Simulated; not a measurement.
# Ir2LiO6Ni2, BLYP: a self-consistent calculation at fixed positions

Program: an electronic-structure code (development build), plane waves with its own PAW datasets. The cell is a crystal's, with a point defect. It was generated, and needn't be a real material.

## Input

Lengths are in Å, energies in eV and positions fractional. Keys for the starting density, mixing and convergence are left out.

```yaml
crystal:
  lattice:
    - [2.495263, 4.170492, 0.02266]
    - [2.496361, -4.171126, 0.103802]
    - [1.549636, 0.055199, -5.869027]
  atoms:
    - { symbol: Ir, position: [0.336341, 0.672491, 0.015506] }
    - { symbol: Ir, position: [0.653006, 0.336614, 0.985098] }
    - { symbol: Li, position: [0.017267, 0.980449, 0.971112] }
    - { symbol: O, position: [0.350151, 0.416956, 0.855164] }
    - { symbol: O, position: [0.573902, 0.578327, 0.19816] }
    - { symbol: O, position: [0.753955, 0.085035, 0.836912] }
    - { symbol: O, position: [0.923278, 0.275201, 0.155534] }
    - { symbol: O, position: [0.274761, 0.949117, 0.164905] }
    - { symbol: O, position: [0.011295, 0.715674, 0.870613] }
    - { symbol: Ni, position: [0.777604, 0.149426, 0.469874] }
    - { symbol: Ni, position: [0.4824, 0.451433, 0.487734] }
kpoints:
  mp_grid: { grid: [4, 4, 3], shift: [0.0, 0.0, 0.5] }
magnetization:
  spin_polarized: false
scf:
  occupations: { method: fermi_dirac, width: 0.086 }
  lower_state_search: "off"
hamiltonian:
  pseudopotentials: { kind: paw }
  xc: blyp
basis:
  ecutwfc: 420
```

## Result

- Free energy: -39225.9569 eV per cell, -3565.9961 eV per atom (its zero depends on the PAW datasets)
- Energy extrapolated to zero smearing: -39225.8246 eV per cell
- Valence electrons: 109
- k-points at the start of the run: 26
- Spin: not polarised

Electrons near each atom are the smooth valence density's integral over a sphere (radii in Å: Ir 1.40, Li 1.40, O 0.95, Ni 1.38). The spheres may overlap, only waves up to 11 Å⁻¹ are summed, and the values aren't ionic charges.

| Atom | Electrons |
|---|---|
| Ir 1 | 17.72 |
| Ir 2 | 17.61 |
| Li 3 | 6.24 |
| O 4 | 6.07 |
| O 5 | 5.94 |
| O 6 | 5.83 |
| O 7 | 5.85 |
| O 8 | 5.86 |
| O 9 | 5.94 |
| Ni 10 | 17.43 |
| Ni 11 | 17.77 |

Long-wave Fourier components of the smooth valence density, as its integral over the cell times exp(-iG·r), in electrons:

| h k l | d, Å | Re | Im |
|---|---|---|---|
| 0 0 1 | 5.906 | 16.3 | -5.47 |
| 0 1 0 | 4.207 | -17.1 | -17.5 |
| 1 0 0 | 4.189 | -22.3 | 12.9 |
| 1 -1 0 | 4.170 | -4.40 | 8.03 |
| 1 0 1 | 3.813 | 3.70 | -10.4 |
| 0 1 1 | 3.783 | -5.09 | 16.1 |
| 1 -1 1 | 3.438 | -11.4 | -6.77 |
| 1 -1 -1 | 3.376 | -14.3 | -9.64 |
| 0 1 -1 | 3.155 | -2.69 | 15.1 |
| 1 0 -1 | 3.123 | 4.59 | -16.4 |
| 0 0 2 | 2.953 | 35.8 | 9.72 |
| 1 0 2 | 2.692 | -24.1 | 9.31 |
| 0 1 2 | 2.667 | -5.66 | -12.7 |
| 1 1 1 | 2.455 | -18.3 | -13.0 |

This state isn't known to be the ground state.
